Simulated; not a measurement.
# CrI2, PBE +U with spin-orbit coupling: a self-consistent calculation at fixed positions

Program: an electronic-structure code (development build), plane waves with its own PAW datasets. The cell is a known structure type with other elements put in, then strained and with its atoms displaced. It was generated, and needn't be a real material.

## Input

Lengths are in Å, energies in eV and positions fractional. Keys for the starting density, mixing and convergence are left out.

```yaml
crystal:
  lattice:
    - [-0.033727, 3.572979, 3.481852]
    - [3.510607, -0.041037, 3.489162]
    - [3.53388, 3.603561, -0.06431]
  atoms:
    - { symbol: Cr, position: [0.958828, 0.963128, 0.05707], spin: 3, spin_axis: [0.70011, 0.71392, -0.01274] }
    - { symbol: I, position: [0.241314, 0.263937, 0.259376] }
    - { symbol: I, position: [0.716628, 0.790287, 0.77012] }
kpoints:
  mp_grid: { grid: [5, 5, 4], shift: [0.5, 0.5, 0.0] }
magnetization:
  noncollinear: true
  spin_orbit: true
scf:
  occupations: { method: fermi_dirac, width: 0.0901 }
hamiltonian:
  pseudopotentials: { kind: paw_fr }
  xc: pbe
  hubbard:
    projectors: all-electron-ortho-atomic
    sites: [{ species: Cr, l: d, u_eff: 1.69 }]
basis:
  ecutwfc: 420
```

## Result

- Free energy: -18408.6188 eV per cell, -6136.2063 eV per atom (its zero depends on the PAW datasets)
- Energy extrapolated to zero smearing: -18408.5884 eV per cell
- Valence electrons: 48
- k-points at the start of the run: 100
- Spin: spinor wavefunctions
- Total spin moment of the cell: about (0.3, 1.8, 3.6) μB

Electrons near each atom are the smooth valence density's integral over a sphere (radii in Å: Cr 1.40, I 1.40). The spheres may overlap, only waves up to 11 Å⁻¹ are summed, and the values aren't ionic charges. The spin moments are the program's own, under a smooth weight round each atom that overlaps its neighbours', so an atom can show some of a neighbour's spin and they needn't add up to the total.

| Atom | Electrons | Spin moment (x, y, z), μB |
|---|---|---|
| Cr 1 | 12.81 | 0.26, 1.58, 3.25 |
| I 2 | 15.12 | -0.01, -0.05, -0.10 |
| I 3 | 15.13 | -0.01, -0.05, -0.10 |

Eigenvalues of the Hubbard occupation matrices (spin and orbital together):

- Cr 1 3d: 0.02 0.02 0.07 0.07 0.09 0.78 0.91 0.93 0.98 0.99

Long-wave Fourier components of the smooth valence density, as its integral over the cell times exp(-iG·r), in electrons:

| h k l | d, Å | Re | Im |
|---|---|---|---|
| 0 0 1 | 4.150 | 11.2 | -3.94 |
| 0 1 0 | 4.113 | 12.8 | 2.16 |
| 1 0 0 | 4.103 | 8.70 | 2.55 |
| 1 1 1 | 4.051 | 9.88 | 1.56 |
| 1 0 1 | 3.608 | -12.9 | -1.96 |
| 0 1 1 | 3.539 | -11.8 | 4.66 |
| 1 1 0 | 3.517 | -13.9 | 5.77 |
| 0 1 -1 | 2.544 | 24.1 | 3.37 |
| 1 -1 0 | 2.530 | 24.5 | 5.25 |
| 1 1 2 | 2.522 | 24.8 | -5.65 |
| 1 0 -1 | 2.515 | 23.3 | 8.61 |
| 2 1 1 | 2.494 | 24.5 | 3.19 |
| 1 2 1 | 2.474 | 23.6 | -1.98 |
| 1 0 2 | 2.180 | 6.72 | -3.29 |

This state isn't known to be the ground state.
